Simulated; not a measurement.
# W2Al2B2, HSE06: a self-consistent calculation at fixed positions

Program: an electronic-structure code (development build), plane waves with its own PAW datasets. The cell is strained, with displaced atoms. It was generated, and needn't be a real material.

## Input

Lengths are in Å, energies in eV and positions fractional. Keys for the starting density, mixing and convergence are left out.

```yaml
crystal:
  lattice:
    - [3.28145, 0.008145, -0.034098]
    - [1.623037, -7.007418, -0.069139]
    - [0.033037, -0.02324, -3.253739]
  atoms:
    - { symbol: W, position: [0.912663, 0.186912, 0.740899], spin: 1.0 }
    - { symbol: W, position: [0.093322, 0.854505, 0.304723], spin: 1.0 }
    - { symbol: Al, position: [0.367591, 0.392903, 0.284193] }
    - { symbol: Al, position: [0.747892, 0.595271, 0.705392] }
    - { symbol: B, position: [0.450579, 0.080446, 0.220254] }
    - { symbol: B, position: [0.515049, 0.940095, 0.72271] }
kpoints:
  mp_grid: { grid: [3, 2, 3], shift: [0, 0, 0] }
magnetization:
  spin_polarized: true
scf:
  occupations: { method: fermi_dirac }
hamiltonian:
  pseudopotentials: { kind: paw }
  xc: hse06
basis:
  ecutwfc: 420
```

## Result

The hybrid ran on the mesh above. Its free energy and density were then corrected to a 6×3×6 mesh, by adding the change that a PBE run showed between the two meshes.

- Free energy: -22159.8677 eV per cell, -3693.3113 eV per atom (its zero depends on the PAW datasets)
- Valence electrons: 40
- k-points at the start of the run: 10
- Spin: collinear, with every site's spin moment under 0.01 μB

Electrons near each atom are the smooth valence density's integral over a sphere (radii in Å: W 1.40, Al 1.40, B 1.15). The spheres may overlap, only waves up to 11 Å⁻¹ are summed, and the values aren't ionic charges.

| Atom | Electrons |
|---|---|
| W 1 | 12.71 |
| W 2 | 12.72 |
| Al 3 | 2.56 |
| Al 4 | 2.28 |
| B 5 | 3.26 |
| B 6 | 3.24 |

Long-wave Fourier components of the smooth valence density, as its integral over the cell times exp(-iG·r), in electrons:

| h k l | d, Å | Re | Im |
|---|---|---|---|
| 0 1 0 | 7.011 | 13.3 | -2.06 |
| 0 2 0 | 3.505 | -5.60 | 2.03 |
| 0 0 1 | 3.253 | -3.63 | 0.46 |
| 1 0 0 | 3.198 | 9.88 | -0.41 |
| 1 1 0 | 3.191 | 10.6 | -2.10 |
| 0 1 1 | 2.967 | 8.93 | -3.13 |
| 0 1 -1 | 2.934 | -11.7 | -0.49 |
| 1 -1 0 | 2.692 | -1.93 | -0.64 |
| 1 2 0 | 2.679 | -0.75 | -0.31 |
| 0 2 1 | 2.402 | 8.08 | -4.15 |
| 0 2 -1 | 2.367 | -6.61 | 0.45 |
| 0 3 0 | 2.337 | -8.90 | 3.82 |
| 1 1 1 | 2.305 | 3.01 | -0.66 |
| 1 0 1 | 2.300 | -7.24 | 1.08 |

This state isn't known to be the ground state.
